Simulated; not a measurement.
# N6P2O8, r2SCAN: a self-consistent calculation at fixed positions

Program: an electronic-structure code (development build), plane waves with its own PAW datasets. The cell is a known structure type with other elements put in, at an estimated volume. It was generated, and needn't be a real material.

## Input

Lengths are in Å, energies in eV and positions fractional. Keys for the starting density, mixing and convergence are left out.

```yaml
crystal:
  lattice:
    - [5.856938, 0.0, 0.0]
    - [0.0, 5.018289, 0.0]
    - [0.0, 0.0, 4.650495]
  atoms:
    - { symbol: "N", position: [0.2481, 0.3277, 0.986] }
    - { symbol: "N", position: [0.2519, 0.6723, 0.486] }
    - { symbol: "N", position: [0.7519, 0.3277, 0.986] }
    - { symbol: "N", position: [0.7481, 0.6723, 0.486] }
    - { symbol: "N", position: [0.5, 0.8428, 0.9893] }
    - { symbol: "N", position: [0.0, 0.1572, 0.4893] }
    - { symbol: P, position: [0.0, 0.8243, 0.0] }
    - { symbol: P, position: [0.5, 0.1757, 0.5] }
    - { symbol: O, position: [0.20777, 0.68676, 0.8961] }
    - { symbol: O, position: [0.29223, 0.31324, 0.3961] }
    - { symbol: O, position: [0.79223, 0.68676, 0.8961] }
    - { symbol: O, position: [0.70777, 0.31324, 0.3961] }
    - { symbol: O, position: [0.0, 0.1052, 0.9004] }
    - { symbol: O, position: [0.5, 0.8948, 0.4004] }
    - { symbol: O, position: [0.5, 0.1814, 0.8172] }
    - { symbol: O, position: [0.0, 0.8186, 0.3172] }
kpoints:
  mp_grid: { grid: [3, 4, 4], shift: [0.5, 0.0, 0.5] }
magnetization:
  spin_polarized: false
scf:
  occupations: { method: fermi_dirac }
  lower_state_search: "off"
hamiltonian:
  pseudopotentials: { kind: paw }
  xc: r2scan
basis:
  ecutwfc: 500
```

## Result

- Free energy: -8319.8502 eV per cell, -519.9906 eV per atom (its zero depends on the PAW datasets)
- Energy extrapolated to zero smearing: -8319.5783 eV per cell
- Valence electrons: 88
- k-points at the start of the run: 12
- Spin: not polarised

Electrons near each atom are the smooth valence density's integral over a sphere (radii in Å: N 1.02, P 1.39, O 0.95). The spheres may overlap, only waves up to 11 Å⁻¹ are summed, and the values aren't ionic charges.

| Atom | Electrons |
|---|---|
| N 1 | 4.31 |
| N 2 | 4.31 |
| N 3 | 4.31 |
| N 4 | 4.31 |
| N 5 | 4.29 |
| N 6 | 4.29 |
| P 7 | 11.02 |
| P 8 | 11.02 |
| O 9 | 5.89 |
| O 10 | 5.89 |
| O 11 | 5.89 |
| O 12 | 5.89 |
| O 13 | 5.89 |
| O 14 | 5.89 |
| O 15 | 5.91 |
| O 16 | 5.91 |

Long-wave Fourier components of the smooth valence density, as its integral over the cell times exp(-iG·r), in electrons:

| h k l | d, Å | Re | Im |
|---|---|---|---|
| 0 1 0 | 5.018 | 4.18 | 0.00 |
| 1 1 0 | 3.811 | 0.00 | 5.42 |
| 1 -1 0 | 3.811 | 0.00 | -5.42 |
| 1 0 1 | 3.642 | 5.26 | -0.46 |
| 1 0 -1 | 3.642 | 5.26 | 0.46 |
| 0 1 1 | 3.411 | 1.25 | 2.88 |
| 0 1 -1 | 3.411 | -1.25 | 2.88 |
| 1 1 1 | 2.948 | 0.58 | -0.61 |
| 1 1 -1 | 2.948 | 0.58 | 0.61 |
| 1 -1 1 | 2.948 | 0.58 | -0.61 |
| 1 -1 -1 | 2.948 | 0.58 | 0.61 |
| 2 0 0 | 2.929 | -0.75 | 0.00 |
| 2 1 0 | 2.529 | 23.5 | 0.00 |
| 2 -1 0 | 2.529 | 23.5 | 0.00 |

This state isn't known to be the ground state.
